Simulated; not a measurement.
# K, r2SCAN: a self-consistent calculation at fixed positions

Program: an electronic-structure code (development build), plane waves with its own PAW datasets. The system is an isolated atom, molecule or cluster in a periodic box.

## Input

Lengths are in Å, energies in eV and positions fractional. Keys for the starting density, mixing and convergence are left out.

```yaml
crystal:
  lattice:
    - [8.53337, 0.0, 0.0]
    - [0.0, 8.53337, 0.0]
    - [0.0, 0.0, 8.53337]
  atoms:
    - { symbol: K, position: [0.5, 0.5, 0.5], spin: 1.0 }
kpoints:
  mp_grid: { grid: [1, 1, 1], shift: [0.0, 0.0, 0.0] }
magnetization:
  spin_polarized: true
scf:
  occupations: { method: fermi_dirac, width: 0.0898 }
hamiltonian:
  pseudopotentials: { kind: paw }
  xc: r2scan
basis:
  ecutwfc: 500
```

## Result

- Free energy: -1541.9207 eV per cell, -1541.9207 eV per atom (its zero depends on the PAW datasets)
- Energy extrapolated to zero smearing: -1541.9085 eV per cell
- Valence electrons: 9
- k-points at the start of the run: 1
- Spin: collinear
- Total spin moment of the cell: about 0.9 μB

Electrons near each atom are the smooth valence density's integral over a sphere (radii in Å: K 1.40). The spheres may overlap, only waves up to 11 Å⁻¹ are summed, and the values aren't ionic charges. The spin moments are the program's own, from other spheres that don't overlap.

| Atom | Electrons | Spin moment, μB |
|---|---|---|
| K 1 | 7.78 | 0.73 |

Long-wave Fourier components of the smooth valence density, as its integral over the cell times exp(-iG·r), in electrons:

| h k l | d, Å | Re | Im |
|---|---|---|---|
| 0 0 1 | 8.533 | -7.92 | 0.00 |
| 0 1 0 | 8.533 | -7.92 | 0.00 |
| 1 0 0 | 8.533 | -7.92 | 0.00 |
| 0 1 1 | 6.034 | 7.27 | 0.00 |
| 0 1 -1 | 6.034 | 7.27 | 0.00 |
| 1 0 1 | 6.034 | 7.27 | 0.00 |
| 1 0 -1 | 6.034 | 7.27 | 0.00 |
| 1 1 0 | 6.034 | 7.27 | 0.00 |
| 1 -1 0 | 6.034 | 7.27 | 0.00 |
| 1 1 1 | 4.927 | -6.78 | 0.00 |
| 1 1 -1 | 4.927 | -6.78 | 0.00 |
| 1 -1 1 | 4.927 | -6.78 | 0.00 |
| 1 -1 -1 | 4.927 | -6.78 | 0.00 |
| 0 0 2 | 4.267 | 6.39 | 0.00 |

This state isn't known to be the ground state.
